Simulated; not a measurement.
# O3CeV, revPBE +U with spin-orbit coupling: a self-consistent calculation at fixed positions

Program: an electronic-structure code (development build), plane waves with its own PAW datasets. The cell is a known structure type with other elements put in, at an estimated volume. It was generated, and needn't be a real material.

## Input

Lengths are in Å, energies in eV and positions fractional. Keys for the starting density, mixing and convergence are left out.

```yaml
crystal:
  lattice:
    - [3.906064, 0.0, 0.0]
    - [0.0, 3.906064, 0.0]
    - [0.0, 0.0, 3.906064]
  atoms:
    - { symbol: O, position: [0.5, 0.5, 0.0] }
    - { symbol: O, position: [0.0, 0.5, 0.5] }
    - { symbol: O, position: [0.5, 0.0, 0.5] }
    - { symbol: Ce, position: [0.0, 0.0, 0.0] }
    - { symbol: V, position: [0.5, 0.5, 0.5] }
kpoints:
  mp_grid: { grid: [5, 5, 5], shift: [0.5, 0.5, 0.5] }
magnetization:
  noncollinear: true
  spin_orbit: true
scf:
  occupations: { method: fermi_dirac, width: 0.0145 }
hamiltonian:
  pseudopotentials: { kind: paw_fr }
  xc: revpbe
  hubbard:
    projectors: all-electron-ortho-atomic
    sites: [{ species: V, l: d, u: 5.73, j: 0.38 }]
basis:
  ecutwfc: 420
```

## Result

- Free energy: -11211.3751 eV per cell, -2242.2750 eV per atom (its zero depends on the PAW datasets)
- Energy extrapolated to zero smearing: -11211.3657 eV per cell
- Valence electrons: 43
- k-points at the start of the run: 63 (the crystal's symmetry wasn't imposed)
- Spin: spinor wavefunctions, with every site's spin moment under 0.01 μB

Electrons near each atom are the smooth valence density's integral over a sphere (radii in Å: O 0.95, Ce 1.40, V 1.40). The spheres may overlap, only waves up to 11 Å⁻¹ are summed, and the values aren't ionic charges.

| Atom | Electrons |
|---|---|
| O 1 | 5.76 |
| O 2 | 5.76 |
| O 3 | 5.76 |
| Ce 4 | 9.20 |
| V 5 | 13.27 |

Eigenvalues of the Hubbard occupation matrices (spin and orbital together):

- V 5 3d: 0.10 0.10 0.11 0.11 0.23 0.23 0.23 0.23 0.96 0.96

Long-wave Fourier components of the smooth valence density, as the integral over the cell of the density times exp(-iG·r), in electrons:

| h k l | d, Å | Re | Im |
|---|---|---|---|
| 0 0 1 | 3.906 | -8.25 | 0.00 |
| 0 1 0 | 3.906 | -8.25 | 0.00 |
| 1 0 0 | 3.906 | -8.25 | 0.00 |
| 0 1 1 | 2.762 | 7.46 | 0.00 |
| 0 1 -1 | 2.762 | 7.46 | 0.00 |
| 1 0 1 | 2.762 | 7.46 | 0.00 |
| 1 0 -1 | 2.762 | 7.45 | 0.00 |
| 1 1 0 | 2.762 | 7.46 | 0.00 |
| 1 -1 0 | 2.762 | 7.46 | 0.00 |
| 1 1 1 | 2.255 | 6.61 | 0.00 |
| 1 1 -1 | 2.255 | 6.61 | 0.00 |
| 1 -1 1 | 2.255 | 6.61 | 0.00 |
| 1 -1 -1 | 2.255 | 6.61 | 0.00 |
| 0 0 2 | 1.953 | 15.8 | 0.00 |

A later search on this cell and these settings reached a state 304 meV per atom lower, so the state above isn't the ground state. An open f shell has many self-consistent states, and a run often ends in a higher one.
